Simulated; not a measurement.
# Sb4Br4Ni4, a composed functional: a self-consistent calculation at fixed positions

Program: an electronic-structure code (development build), plane waves with its own PAW datasets. The cell is a known structure type with other elements put in, at an estimated volume. It was generated, and needn't be a real material.

## Input

Lengths are in Å, energies in eV and positions fractional. Keys for the starting density, mixing and convergence are left out.

```yaml
crystal:
  lattice:
    - [6.238557, 0.0, 0.0]
    - [0.0, 6.238557, 0.0]
    - [0.0, 0.0, 6.238557]
  atoms:
    - { symbol: Sb, position: [0.385, 0.385, 0.385] }
    - { symbol: Sb, position: [0.115, 0.615, 0.885] }
    - { symbol: Sb, position: [0.885, 0.115, 0.615] }
    - { symbol: Sb, position: [0.615, 0.885, 0.115] }
    - { symbol: Br, position: [0.615, 0.615, 0.615] }
    - { symbol: Br, position: [0.885, 0.385, 0.115] }
    - { symbol: Br, position: [0.115, 0.885, 0.385] }
    - { symbol: Br, position: [0.385, 0.115, 0.885] }
    - { symbol: Ni, position: [0.0, 0.0, 0.0] }
    - { symbol: Ni, position: [0.5, 0.0, 0.5] }
    - { symbol: Ni, position: [0.5, 0.5, 0.0] }
    - { symbol: Ni, position: [0.0, 0.5, 0.5] }
kpoints:
  mp_grid: { grid: [3, 3, 3], shift: [0.5, 0.5, 0.5] }
magnetization:
  spin_polarized: false
scf:
  occupations: { method: fermi_dirac, width: 0.0192 }
  lower_state_search: "off"
hamiltonian:
  pseudopotentials: { kind: paw }
  xc: { exchange: slater, correlation: lda }
basis:
  ecutwfc: 420
```

## Result

- Free energy: -59211.5722 eV per cell, -4934.2977 eV per atom (its zero depends on the PAW datasets)
- Energy extrapolated to zero smearing: -59211.5578 eV per cell
- Valence electrons: 160
- k-points at the start of the run: 4
- Spin: not polarised

Electrons near each atom are the smooth valence density's integral over a sphere (radii in Å: Sb 1.40, Br 1.40, Ni 1.38). The spheres may overlap, only waves up to 11 Å⁻¹ are summed, and the values aren't ionic charges.

| Atom | Electrons |
|---|---|
| Sb 1 | 13.18 |
| Sb 2 | 13.18 |
| Sb 3 | 13.18 |
| Sb 4 | 13.18 |
| Br 5 | 6.19 |
| Br 6 | 6.19 |
| Br 7 | 6.19 |
| Br 8 | 6.19 |
| Ni 9 | 17.62 |
| Ni 10 | 17.62 |
| Ni 11 | 17.62 |
| Ni 12 | 17.62 |

Long-wave Fourier components of the smooth valence density, as its integral over the cell times exp(-iG·r), in electrons:

| h k l | d, Å | Re | Im |
|---|---|---|---|
| 0 1 1 | 4.411 | 0.00 | 13.7 |
| 0 1 -1 | 4.411 | 0.00 | 13.7 |
| 1 0 1 | 4.411 | 0.00 | 13.7 |
| 1 0 -1 | 4.411 | 0.00 | -13.7 |
| 1 1 0 | 4.411 | 0.00 | 13.7 |
| 1 -1 0 | 4.411 | 0.00 | 13.7 |
| 1 1 1 | 3.602 | 35.7 | 7.39 |
| 1 1 -1 | 3.602 | 35.7 | -7.39 |
| 1 -1 1 | 3.602 | 35.7 | -7.39 |
| 1 -1 -1 | 3.602 | 35.7 | 7.39 |
| 0 0 2 | 3.119 | 61.6 | 0.00 |
| 0 2 0 | 3.119 | 61.6 | 0.00 |
| 2 0 0 | 3.119 | 61.6 | 0.00 |
| 0 1 2 | 2.790 | 0.00 | -17.3 |

This state isn't known to be the ground state.
